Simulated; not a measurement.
# I2Zn2O8H2, PBE: a self-consistent calculation at fixed positions

Program: an electronic-structure code (development build), plane waves with its own PAW datasets. The cell is a slab in vacuum. It was generated, and needn't be a real material.

## Input

Lengths are in Å, energies in eV and positions fractional. Keys for the starting density, mixing and convergence are left out.

```yaml
crystal:
  lattice:
    - [4.60643, 0.0, 0.0]
    - [-0.001619, 6.29068, 0.0]
    - [0.0, 0.0, 17.00499]
  atoms:
    - { symbol: I, position: [0.776212, 0.639096, 0.288901] }
    - { symbol: I, position: [0.776497, 0.154175, 0.038061] }
    - { symbol: Zn, position: [0.285158, 0.885306, 0.162216] }
    - { symbol: Zn, position: [0.289998, 0.382036, 0.158879] }
    - { symbol: O, position: [0.985823, 0.651917, 0.201287] }
    - { symbol: O, position: [0.980275, 0.14419, 0.127721] }
    - { symbol: O, position: [0.546719, 0.43454, 0.267344] }
    - { symbol: O, position: [0.541241, 0.933869, 0.058545] }
    - { symbol: O, position: [0.00759, 0.427985, 0.266749] }
    - { symbol: O, position: [0.009606, 0.916899, 0.060113] }
    - { symbol: O, position: [0.450607, 0.149138, 0.220244] }
    - { symbol: O, position: [0.451139, 0.64769, 0.104869] }
    - { symbol: H, position: [0.53489, 0.128976, 0.270815] }
    - { symbol: H, position: [0.543134, 0.641325, 0.056187] }
kpoints:
  mp_grid: { grid: [4, 3, 1], shift: [0.5, 0.0, 0.0] }
magnetization:
  spin_polarized: false
scf:
  occupations: { method: fermi_dirac }
  lower_state_search: "off"
hamiltonian:
  pseudopotentials: { kind: paw }
  xc: pbe
basis:
  ecutwfc: 420
```

## Result

- Free energy: -26210.4484 eV per cell, -1872.1749 eV per atom (its zero depends on the PAW datasets)
- Energy extrapolated to zero smearing: -26210.2915 eV per cell
- Valence electrons: 108
- k-points at the start of the run: 6
- Spin: not polarised

Electrons near each atom are the smooth valence density's integral over a sphere (radii in Å: I 1.40, Zn 1.40, O 0.95, H 0.66). The spheres may overlap, only waves up to 11 Å⁻¹ are summed, and the values aren't ionic charges.

| Atom | Electrons |
|---|---|
| I 1 | 16.77 |
| I 2 | 16.16 |
| Zn 3 | 11.52 |
| Zn 4 | 11.41 |
| O 5 | 5.78 |
| O 6 | 5.76 |
| O 7 | 5.85 |
| O 8 | 5.74 |
| O 9 | 5.79 |
| O 10 | 5.65 |
| O 11 | 5.85 |
| O 12 | 5.88 |
| H 13 | 1.08 |
| H 14 | 1.14 |

Long-wave Fourier components of the smooth valence density, as its integral over the cell times exp(-iG·r), in electrons:

| h k l | d, Å | Re | Im |
|---|---|---|---|
| 0 0 1 | 17.005 | 47.1 | -77.0 |
| 0 0 2 | 8.502 | -21.7 | -43.0 |
| 0 1 0 | 6.291 | -0.91 | -0.50 |
| 0 1 1 | 5.900 | 23.3 | 5.16 |
| 0 1 -1 | 5.900 | 15.4 | -19.5 |
| 0 0 3 | 5.668 | -5.50 | -1.36 |
| 0 1 2 | 5.057 | 24.3 | -23.7 |
| 0 1 -2 | 5.057 | 33.1 | 7.17 |
| 1 0 0 | 4.606 | -0.98 | 6.66 |
| 1 0 1 | 4.446 | -1.93 | 0.29 |
| 1 0 -1 | 4.446 | -0.25 | -2.32 |
| 0 0 4 | 4.251 | 8.95 | -15.0 |
| 0 1 3 | 4.211 | -2.38 | -25.1 |
| 0 1 -3 | 4.211 | 3.14 | 24.6 |

This state isn't known to be the ground state.
